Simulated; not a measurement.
# ReK2Br6, r2SCAN +U: a self-consistent calculation at fixed positions

Program: an electronic-structure code (development build), plane waves with its own PAW datasets. The cell is a known structure type with other elements put in, at an estimated volume. It was generated, and needn't be a real material.

## Input

Lengths are in Å, energies in eV and positions fractional. Keys for the starting density, mixing and convergence are left out.

```yaml
crystal:
  lattice:
    - [0.0, 5.24606357, 5.24606357]
    - [5.24606357, 0.0, 5.24606357]
    - [5.24606357, 5.24606357, 0.0]
  atoms:
    - { symbol: Re, position: [0.0, 0.0, 0.0], spin: 3.0 }
    - { symbol: K, position: [0.25, 0.25, 0.25] }
    - { symbol: K, position: [0.75, 0.75, 0.75] }
    - { symbol: Br, position: [0.76342956, 0.23657044, 0.23657044] }
    - { symbol: Br, position: [0.23657044, 0.76342956, 0.76342956] }
    - { symbol: Br, position: [0.23657044, 0.76342956, 0.23657044] }
    - { symbol: Br, position: [0.76342956, 0.23657044, 0.76342956] }
    - { symbol: Br, position: [0.23657044, 0.23657044, 0.76342956] }
    - { symbol: Br, position: [0.76342956, 0.76342956, 0.23657044] }
kpoints:
  mp_grid: { grid: [3, 3, 3], shift: [0.0, 0.0, 0.0] }
magnetization:
  spin_polarized: true
scf:
  occupations: { method: fermi_dirac }
hamiltonian:
  pseudopotentials: { kind: paw }
  xc: r2scan
  hubbard:
    projectors: all-electron-ortho-atomic
    sites: [{ species: Re, l: d, u_eff: 1.05 }]
basis:
  ecutwfc: 500
```

## Result

- Free energy: -30732.7799 eV per cell, -3414.7533 eV per atom (its zero depends on the PAW datasets)
- Energy extrapolated to zero smearing: -30732.7799 eV per cell
- Valence electrons: 75
- k-points at the start of the run: 4
- Spin: collinear
- Total spin moment of the cell: about 3.0 μB

Electrons near each atom are the smooth valence density's integral over a sphere (radii in Å: Re 1.40, K 1.40, Br 1.40). The spheres may overlap, only waves up to 11 Å⁻¹ are summed, and the values aren't ionic charges. The spin moments are the program's own, from other spheres that don't overlap.

| Atom | Electrons | Spin moment, μB |
|---|---|---|
| Re 1 | 13.53 | 1.98 |
| K 2 | 7.78 | 0.01 |
| K 3 | 7.78 | 0.01 |
| Br 4 | 6.17 | 0.03 |
| Br 5 | 6.17 | 0.03 |
| Br 6 | 6.17 | 0.03 |
| Br 7 | 6.17 | 0.03 |
| Br 8 | 6.17 | 0.03 |
| Br 9 | 6.17 | 0.03 |

Eigenvalues of the Hubbard occupation matrices (spin up; spin down):

- Re 1 5d: 0.50 0.50 0.99 0.99 0.99; 0.19 0.19 0.19 0.44 0.44

Long-wave Fourier components of the smooth valence density, as its integral over the cell times exp(-iG·r), in electrons:

| h k l | d, Å | Re | Im |
|---|---|---|---|
| 0 1 0 | 6.058 | 15.4 | 0.00 |
| 1 0 0 | 6.058 | 15.4 | 0.00 |
| 0 0 1 | 6.058 | 15.4 | 0.00 |
| 1 1 1 | 6.058 | 15.4 | 0.00 |
| 0 1 1 | 5.246 | 8.51 | 0.00 |
| 1 0 1 | 5.246 | 8.51 | 0.00 |
| 1 1 0 | 5.246 | 8.51 | 0.00 |
| 1 -1 0 | 3.709 | 13.8 | 0.00 |
| 1 2 1 | 3.709 | 13.8 | 0.00 |
| 2 1 1 | 3.709 | 13.8 | 0.00 |
| 0 1 -1 | 3.709 | 13.8 | 0.00 |
| 1 0 -1 | 3.709 | 13.8 | 0.00 |
| 1 1 2 | 3.709 | 13.8 | 0.00 |
| 0 2 1 | 3.163 | 8.03 | 0.00 |

This state isn't known to be the ground state.
